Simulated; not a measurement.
# As4O10Ge2, r2SCAN: a self-consistent calculation at fixed positions

Program: an electronic-structure code (development build), plane waves with its own PAW datasets. The cell is a known structure type with other elements put in, at an estimated volume. It was generated, and needn't be a real material.

## Input

Lengths are in Å, energies in eV and positions fractional. Keys for the starting density, mixing and convergence are left out.

```yaml
crystal:
  lattice:
    - [0.0, 5.156277, 0.0]
    - [7.353303, -2.578138, 0.0]
    - [0.0, 0.0, -5.046449]
  atoms:
    - { symbol: As, position: [0.38585, 0.33554, 0.75] }
    - { symbol: As, position: [0.61415, 0.66446, 0.25] }
    - { symbol: As, position: [0.05031, 0.66446, 0.75] }
    - { symbol: As, position: [0.94969, 0.33554, 0.25] }
    - { symbol: O, position: [0.579, 0.0, 0.471] }
    - { symbol: O, position: [0.421, 0.0, 0.971] }
    - { symbol: O, position: [0.2638, 0.1916, 0.334] }
    - { symbol: O, position: [0.7362, 0.8084, 0.834] }
    - { symbol: O, position: [0.0722, 0.8084, 0.334] }
    - { symbol: O, position: [0.9278, 0.1916, 0.834] }
    - { symbol: Ge, position: [0.6862, 0.0, 0.7874] }
    - { symbol: Ge, position: [0.3138, 0.0, 0.2874] }
    - { symbol: O, position: [0.735, 0.506, 0.525] }
    - { symbol: O, position: [0.265, 0.494, 0.025] }
    - { symbol: O, position: [0.229, 0.494, 0.525] }
    - { symbol: O, position: [0.771, 0.506, 0.025] }
kpoints:
  mp_grid: { grid: [4, 3, 4], shift: [0.5, 0.5, 0.0] }
magnetization:
  spin_polarized: false
scf:
  occupations: { method: fermi_dirac }
  lower_state_search: "off"
hamiltonian:
  pseudopotentials: { kind: paw }
  xc: r2scan
basis:
  ecutwfc: 500
```

## Result

- Free energy: -33739.9212 eV per cell, -2108.7451 eV per atom (its zero depends on the PAW datasets)
- Energy extrapolated to zero smearing: -33739.9212 eV per cell
- Valence electrons: 148
- k-points at the start of the run: 18
- Spin: not polarised

Electrons near each atom are the smooth valence density's integral over a sphere (radii in Å: As 1.40, O 0.95, Ge 1.40). The spheres may overlap, only waves up to 11 Å⁻¹ are summed, and the values aren't ionic charges.

| Atom | Electrons |
|---|---|
| As 1 | 13.73 |
| As 2 | 13.73 |
| As 3 | 13.73 |
| As 4 | 13.73 |
| O 5 | 6.03 |
| O 6 | 6.03 |
| O 7 | 5.86 |
| O 8 | 5.86 |
| O 9 | 5.86 |
| O 10 | 5.86 |
| Ge 11 | 16.64 |
| Ge 12 | 16.64 |
| O 13 | 5.66 |
| O 14 | 5.66 |
| O 15 | 5.66 |
| O 16 | 5.66 |

Long-wave Fourier components of the smooth valence density, as its integral over the cell times exp(-iG·r), in electrons:

| h k l | d, Å | Re | Im |
|---|---|---|---|
| 0 1 0 | 7.353 | -5.45 | 0.00 |
| 1 0 0 | 4.866 | -4.55 | 0.00 |
| 1 -1 0 | 4.866 | -4.55 | 0.00 |
| 0 2 0 | 3.677 | 14.5 | 0.00 |
| 1 1 0 | 3.553 | -28.6 | 0.00 |
| 1 -2 0 | 3.553 | -28.6 | 0.00 |
| 1 0 1 | 3.503 | -8.84 | 6.78 |
| 1 0 -1 | 3.503 | 8.84 | 6.78 |
| 1 -1 1 | 3.503 | -8.84 | 6.78 |
| 1 -1 -1 | 3.503 | 8.84 | 6.78 |
| 1 1 1 | 2.905 | -50.6 | -1.76 |
| 1 1 -1 | 2.905 | 50.6 | -1.76 |
| 1 -2 1 | 2.905 | -50.6 | -1.76 |
| 1 -2 -1 | 2.905 | 50.6 | -1.76 |

This state isn't known to be the ground state.
